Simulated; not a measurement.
# Cr4O5FSr, PBE +U: a self-consistent calculation at fixed positions

Program: an electronic-structure code (development build), plane waves with its own PAW datasets. The cell is a known structure type with other elements put in, at an estimated volume. It was generated, and needn't be a real material.

## Input

Lengths are in Å, energies in eV and positions fractional. Keys for the starting density, mixing and convergence are left out.

```yaml
crystal:
  lattice:
    - [3.93609053, 0.0, 0.0]
    - [0.0, 3.93609053, 0.0]
    - [0.0, 0.0, 7.93565194]
  atoms:
    - { symbol: Cr, position: [0.5, 0.0, 0.0] }
    - { symbol: Cr, position: [0.0, 0.5, 0.0] }
    - { symbol: O, position: [0.0, 0.0, 0.0] }
    - { symbol: Cr, position: [0.5, 0.5, 0.2396] }
    - { symbol: Cr, position: [0.5, 0.5, 0.7604] }
    - { symbol: F, position: [0.5, 0.5, 0.5] }
    - { symbol: O, position: [0.0, 0.5, 0.252] }
    - { symbol: O, position: [0.5, 0.0, 0.252] }
    - { symbol: O, position: [0.0, 0.5, 0.748] }
    - { symbol: O, position: [0.5, 0.0, 0.748] }
    - { symbol: Sr, position: [0.0, 0.0, 0.5] }
kpoints:
  mp_grid: { grid: [5, 5, 3], shift: [0.0, 0.0, 0.0] }
magnetization:
  spin_polarized: true
scf:
  occupations: { method: fermi_dirac, width: 0.0571 }
hamiltonian:
  pseudopotentials: { kind: paw }
  xc: pbe
  hubbard:
    projectors: all-electron-ortho-atomic
    sites: [{ species: Cr, l: d, u_eff: 1.33 }]
basis:
  ecutwfc: 420
```

## Result

- Free energy: -20703.3864 eV per cell, -1882.1260 eV per atom (its zero depends on the PAW datasets)
- Energy extrapolated to zero smearing: -20703.3657 eV per cell
- Valence electrons: 103
- k-points at the start of the run: 12
- Spin: collinear
- Total spin moment of the cell: about 0.3 μB

Electrons near each atom are the smooth valence density's integral over a sphere (radii in Å: Cr 1.40, O 0.95, F 0.96, Sr 1.40). The spheres may overlap, only waves up to 11 Å⁻¹ are summed, and the values aren't ionic charges. The spin moments are the program's own, from other spheres that don't overlap.

| Atom | Electrons | Spin moment, μB |
|---|---|---|
| Cr 1 | 13.95 | -2.29 |
| Cr 2 | 13.95 | -2.29 |
| O 3 | 5.78 | 0.04 |
| Cr 4 | 13.98 | 2.38 |
| Cr 5 | 13.98 | 2.38 |
| F 6 | 6.75 | 0.03 |
| O 7 | 5.74 | 0.00 |
| O 8 | 5.74 | 0.00 |
| O 9 | 5.74 | 0.00 |
| O 10 | 5.74 | 0.00 |
| Sr 11 | 7.99 | 0.00 |

Long-wave Fourier components of the smooth valence density, as its integral over the cell times exp(-iG·r), in electrons:

| h k l | d, Å | Re | Im |
|---|---|---|---|
| 0 0 1 | 7.936 | 17.9 | 0.00 |
| 0 0 2 | 3.968 | -3.17 | 0.00 |
| 0 1 0 | 3.936 | -16.4 | 0.00 |
| 1 0 0 | 3.936 | -16.4 | 0.00 |
| 0 1 1 | 3.526 | 3.71 | 0.00 |
| 0 1 -1 | 3.526 | 3.71 | 0.00 |
| 1 0 1 | 3.526 | 3.71 | 0.00 |
| 1 0 -1 | 3.526 | 3.71 | 0.00 |
| 0 1 2 | 2.794 | 20.6 | 0.00 |
| 0 1 -2 | 2.794 | 20.6 | 0.00 |
| 1 0 2 | 2.794 | 20.6 | 0.00 |
| 1 0 -2 | 2.794 | 20.6 | 0.00 |
| 1 1 0 | 2.783 | -3.26 | 0.00 |
| 1 -1 0 | 2.783 | -3.26 | 0.00 |

This state isn't known to be the ground state.
